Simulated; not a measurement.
# Tm3Sb2Fe2, r2SCAN: a self-consistent calculation at fixed positions

Program: an electronic-structure code (development build), plane waves with its own PAW datasets. The system is an isolated atom, molecule or cluster in a periodic box.

## Input

Lengths are in Å, energies in eV and positions fractional. Keys for the starting density, mixing and convergence are left out.

```yaml
crystal:
  lattice:
    - [13.469515, 0.0, 0.0]
    - [0.0, 11.216421, 0.0]
    - [0.0, 0.0, 13.38264]
  atoms:
    - { symbol: Tm, position: [0.454639977, 0.432171954, 0.713929516] }
    - { symbol: Sb, position: [0.715774589, 0.446335369, 0.484214533] }
    - { symbol: Fe, position: [0.450269497, 0.658680934, 0.650957726] }
    - { symbol: Sb, position: [0.488198634, 0.610187965, 0.286070484] }
    - { symbol: Tm, position: [0.284225411, 0.549278408, 0.576823283] }
    - { symbol: Tm, position: [0.502592253, 0.519497224, 0.495250642] }
    - { symbol: Fe, position: [0.383038461, 0.341319066, 0.541022257] }
kpoints:
  mp_grid: { grid: [1, 1, 1], shift: [0.0, 0.0, 0.0] }
magnetization:
  spin_polarized: false
scf:
  occupations: { method: gaussian, width: 0.0224 }
  lower_state_search: standard
hamiltonian:
  pseudopotentials: { kind: paw }
  xc: r2scan
basis:
  ecutwfc: 500
```

## Result

- Free energy: -60718.3582 eV per cell, -8674.0512 eV per atom (its zero depends on the PAW datasets)
- Energy extrapolated to zero smearing: -60718.3481 eV per cell
- Valence electrons: 131
- k-points at the start of the run: 1
- Spin: not polarised

Electrons near each atom are the smooth valence density's integral over a sphere (radii in Å: Tm 1.40, Sb 1.40, Fe 1.40). The spheres may overlap, only waves up to 11 Å⁻¹ are summed, and the values aren't ionic charges.

| Atom | Electrons |
|---|---|
| Tm 1 | 20.95 |
| Sb 2 | 12.90 |
| Fe 3 | 15.34 |
| Sb 4 | 12.90 |
| Tm 5 | 20.93 |
| Tm 6 | 20.98 |
| Fe 7 | 15.35 |

Long-wave Fourier components of the smooth valence density, as its integral over the cell times exp(-iG·r), in electrons:

| h k l | d, Å | Re | Im |
|---|---|---|---|
| 1 0 0 | 13.470 | -93.0 | -29.7 |
| 0 0 1 | 13.383 | -89.4 | 32.2 |
| 0 1 0 | 11.216 | -105 | 4.80 |
| 1 0 1 | 9.493 | 79.4 | -3.60 |
| 1 0 -1 | 9.493 | 33.9 | 41.5 |
| 1 1 0 | 8.619 | 76.9 | 14.9 |
| 1 -1 0 | 8.619 | 68.2 | 27.5 |
| 0 1 1 | 8.596 | 79.4 | -23.7 |
| 0 1 -1 | 8.596 | 65.8 | 26.3 |
| 1 1 1 | 7.246 | -74.8 | 5.36 |
| 1 1 -1 | 7.246 | -21.4 | -29.2 |
| 1 -1 1 | 7.246 | -50.9 | 2.82 |
| 1 -1 -1 | 7.246 | -31.3 | -29.9 |
| 2 0 0 | 6.735 | 34.0 | 39.6 |

This state isn't known to be the ground state.
